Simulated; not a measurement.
# Sb2Rh2Y2, PBE: a self-consistent calculation at fixed positions

Program: an electronic-structure code (development build), plane waves with its own PAW datasets. The cell is a known structure type with other elements put in, then strained and with its atoms displaced. It was generated, and needn't be a real material.

## Input

Lengths are in Å, energies in eV and positions fractional. Keys for the starting density, mixing and convergence are left out.

```yaml
crystal:
  lattice:
    - [-0.00547, 4.254651, -0.008927]
    - [4.329833, -0.00547, 0.060595]
    - [2.054003, 2.140527, -7.528297]
  atoms:
    - { symbol: Sb, position: [0.018336, 0.053235, 0.993906] }
    - { symbol: Sb, position: [0.786469, 0.231235, 0.50016] }
    - { symbol: Rh, position: [0.142965, 0.147891, 0.646018] }
    - { symbol: Rh, position: [0.918272, 0.419948, 0.168176] }
    - { symbol: "Y", position: [0.571096, 0.602248, 0.82789] }
    - { symbol: "Y", position: [0.29163, 0.842687, 0.363963] }
kpoints:
  mp_grid: { grid: [5, 4, 3], shift: [0.5, 0.0, 0.5] }
magnetization:
  spin_polarized: false
scf:
  occupations: { method: fermi_dirac }
  lower_state_search: "off"
hamiltonian:
  pseudopotentials: { kind: paw }
  xc: pbe
basis:
  ecutwfc: 420
```

## Result

- Free energy: -33475.0312 eV per cell, -5579.1719 eV per atom (its zero depends on the PAW datasets)
- Energy extrapolated to zero smearing: -33474.9715 eV per cell
- Valence electrons: 86
- k-points at the start of the run: 31
- Spin: not polarised

Electrons near each atom are the smooth valence density's integral over a sphere (radii in Å: Sb 1.40, Rh 1.40, Y 1.40). The spheres may overlap, only waves up to 11 Å⁻¹ are summed, and the values aren't ionic charges.

| Atom | Electrons |
|---|---|
| Sb 1 | 13.42 |
| Sb 2 | 13.82 |
| Rh 3 | 16.76 |
| Rh 4 | 16.46 |
| Y 5 | 8.76 |
| Y 6 | 8.83 |

Long-wave Fourier components of the smooth valence density, as its integral over the cell times exp(-iG·r), in electrons:

| h k l | d, Å | Re | Im |
|---|---|---|---|
| 0 0 1 | 7.552 | -3.61 | 0.53 |
| 0 1 0 | 4.192 | 6.37 | -21.7 |
| 0 1 1 | 4.130 | -2.94 | 17.7 |
| 1 0 1 | 4.100 | 13.3 | -3.88 |
| 1 0 0 | 4.091 | 25.1 | 1.81 |
| 0 0 2 | 3.776 | 6.63 | -10.4 |
| 0 1 -1 | 3.329 | -8.82 | -0.54 |
| 1 0 2 | 3.256 | 7.24 | -13.6 |
| 1 0 -1 | 3.243 | 0.57 | 8.71 |
| 0 1 2 | 3.237 | -5.30 | -7.77 |
| 1 -1 0 | 3.038 | 0.49 | 4.63 |
| 1 1 1 | 3.030 | -1.56 | 1.99 |
| 1 -1 1 | 2.841 | 7.83 | 25.2 |
| 1 1 0 | 2.829 | 13.6 | -31.0 |

This state isn't known to be the ground state.
